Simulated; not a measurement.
# Rh2Pb4, a composed functional: a self-consistent calculation at fixed positions

Program: an electronic-structure code (development build), plane waves with its own PAW datasets. The cell matches entry 1524519 of the Crystallography Open Database, at 1.041 times its volume per atom.

## Input

Lengths are in Å, energies in eV and positions fractional. Keys for the starting density, mixing and convergence are left out.

```yaml
crystal:
  lattice:
    - [-3.381991, 3.381991, 2.954808]
    - [3.381991, -3.381991, 2.954808]
    - [3.381991, 3.381991, -2.954808]
  atoms:
    - { symbol: Rh, position: [0.25, 0.25, 0.0], spin: 1.0 }
    - { symbol: Rh, position: [0.75, 0.75, 0.0], spin: 1.0 }
    - { symbol: Pb, position: [0.666, 0.166, 0.832] }
    - { symbol: Pb, position: [0.166, 0.334, 0.5] }
    - { symbol: Pb, position: [0.334, 0.834, 0.168] }
    - { symbol: Pb, position: [0.834, 0.666, 0.5] }
kpoints:
  mp_grid: { grid: [4, 4, 4], shift: [0, 0, 0] }
magnetization:
  spin_polarized: true
scf:
  occupations: { method: fermi_dirac, width: 0.0457 }
hamiltonian:
  pseudopotentials: { kind: paw }
  xc: { preset: r2scan0, exx: 0.268 }
basis:
  ecutwfc: 500
```

## Result

- Free energy: -60500.5524 eV per cell, -10083.4254 eV per atom (its zero depends on the PAW datasets)
- Energy extrapolated to zero smearing: -60500.5523 eV per cell
- Valence electrons: 90
- k-points at the start of the run: 13
- Spin: collinear, with every site's spin moment under 0.01 μB

Electrons near each atom are the smooth valence density's integral over a sphere (radii in Å: Rh 1.40, Pb 1.40). The spheres may overlap, only waves up to 11 Å⁻¹ are summed, and the values aren't ionic charges.

| Atom | Electrons |
|---|---|
| Rh 1 | 16.25 |
| Rh 2 | 16.25 |
| Pb 3 | 12.03 |
| Pb 4 | 12.03 |
| Pb 5 | 12.03 |
| Pb 6 | 12.03 |

Long-wave Fourier components of the smooth valence density, as its integral over the cell times exp(-iG·r), in electrons:

| h k l | d, Å | Re | Im |
|---|---|---|---|
| 0 0 1 | 4.783 | 17.5 | 0.00 |
| 1 -1 0 | 4.783 | 17.5 | 0.00 |
| 1 -1 1 | 3.382 | 7.15 | 0.00 |
| 1 -1 -1 | 3.382 | 7.15 | 0.00 |
| 1 1 -1 | 2.955 | 8.22 | 0.00 |
| 0 1 1 | 2.693 | 19.9 | 0.00 |
| 0 1 -2 | 2.693 | -19.9 | 0.00 |
| 1 0 1 | 2.693 | -19.9 | 0.00 |
| 1 0 -2 | 2.693 | 19.9 | 0.00 |
| 1 -2 0 | 2.693 | -19.9 | 0.00 |
| 1 -2 1 | 2.693 | 19.9 | 0.00 |
| 2 -1 0 | 2.693 | 19.9 | 0.00 |
| 2 -1 -1 | 2.693 | -19.9 | 0.00 |
| 0 2 -1 | 2.514 | -24.4 | 0.00 |

This state isn't known to be the ground state.
